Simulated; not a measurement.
# V8Pb4N4, r2SCAN: a self-consistent calculation at fixed positions

Program: an electronic-structure code (development build), plane waves with its own PAW datasets. The cell is a known structure type with other elements put in, at an estimated volume. It was generated, and needn't be a real material.

## Input

Lengths are in Å, energies in eV and positions fractional. Keys for the starting density, mixing and convergence are left out.

```yaml
crystal:
  lattice:
    - [6.25577771, 0.0, 0.0]
    - [0.0, 7.53710648, 0.0]
    - [0.0, 0.0, 6.05496545]
  atoms:
    - { symbol: V, position: [0.37743, 0.32463, 0.67579] }
    - { symbol: V, position: [0.62257, 0.67537, 0.17579] }
    - { symbol: V, position: [0.12257, 0.82463, 0.17579] }
    - { symbol: V, position: [0.87743, 0.17537, 0.67579] }
    - { symbol: V, position: [0.02889, 0.44746, 0.32418] }
    - { symbol: V, position: [0.97111, 0.55254, 0.82418] }
    - { symbol: V, position: [0.47111, 0.94746, 0.82418] }
    - { symbol: V, position: [0.52889, 0.05254, 0.32418] }
    - { symbol: Pb, position: [0.5814, 0.6222, 0.6244] }
    - { symbol: Pb, position: [0.4186, 0.3778, 0.1244] }
    - { symbol: Pb, position: [0.9186, 0.1222, 0.1244] }
    - { symbol: Pb, position: [0.0814, 0.8778, 0.6244] }
    - { symbol: "N", position: [0.0762, 0.3734, 0.6245] }
    - { symbol: "N", position: [0.9238, 0.6266, 0.1245] }
    - { symbol: "N", position: [0.4238, 0.8734, 0.1245] }
    - { symbol: "N", position: [0.5762, 0.1266, 0.6245] }
kpoints:
  mp_grid: { grid: [3, 3, 3], shift: [0.5, 0.0, 0.0] }
magnetization:
  spin_polarized: false
scf:
  occupations: { method: gaussian, width: 0.0403 }
  lower_state_search: "off"
hamiltonian:
  pseudopotentials: { kind: paw }
  xc: r2scan
basis:
  ecutwfc: 500
```

## Result

- Free energy: -72558.3046 eV per cell, -4534.8940 eV per atom (its zero depends on the PAW datasets)
- Energy extrapolated to zero smearing: -72558.2929 eV per cell
- Valence electrons: 180
- k-points at the start of the run: 8
- Spin: not polarised

Electrons near each atom are the smooth valence density's integral over a sphere (radii in Å: V 1.40, Pb 1.40, N 1.02). The spheres may overlap, only waves up to 11 Å⁻¹ are summed, and the values aren't ionic charges.

| Atom | Electrons |
|---|---|
| V 1 | 12.42 |
| V 2 | 12.42 |
| V 3 | 12.42 |
| V 4 | 12.42 |
| V 5 | 12.43 |
| V 6 | 12.43 |
| V 7 | 12.43 |
| V 8 | 12.43 |
| Pb 9 | 12.25 |
| Pb 10 | 12.25 |
| Pb 11 | 12.25 |
| Pb 12 | 12.25 |
| N 13 | 5.10 |
| N 14 | 5.10 |
| N 15 | 5.10 |
| N 16 | 5.10 |

Long-wave Fourier components of the smooth valence density, as its integral over the cell times exp(-iG·r), in electrons:

| h k l | d, Å | Re | Im |
|---|---|---|---|
| 1 1 0 | 4.814 | -9.62 | 0.00 |
| 1 -1 0 | 4.814 | -9.62 | 0.00 |
| 0 1 1 | 4.720 | 9.32 | 10.8 |
| 0 1 -1 | 4.720 | -9.32 | 10.8 |
| 0 2 0 | 3.769 | 8.58 | 0.00 |
| 1 1 1 | 3.768 | 0.71 | -2.75 |
| 1 1 -1 | 3.768 | -0.71 | -2.75 |
| 1 -1 1 | 3.768 | 0.71 | -2.75 |
| 1 -1 -1 | 3.768 | -0.71 | -2.75 |
| 1 2 0 | 3.228 | 45.9 | 0.00 |
| 1 -2 0 | 3.228 | -45.9 | 0.00 |
| 2 0 0 | 3.128 | 57.5 | 0.00 |
| 0 0 2 | 3.027 | -39.5 | -44.1 |
| 2 1 0 | 2.889 | 34.5 | 0.00 |

This state isn't known to be the ground state.
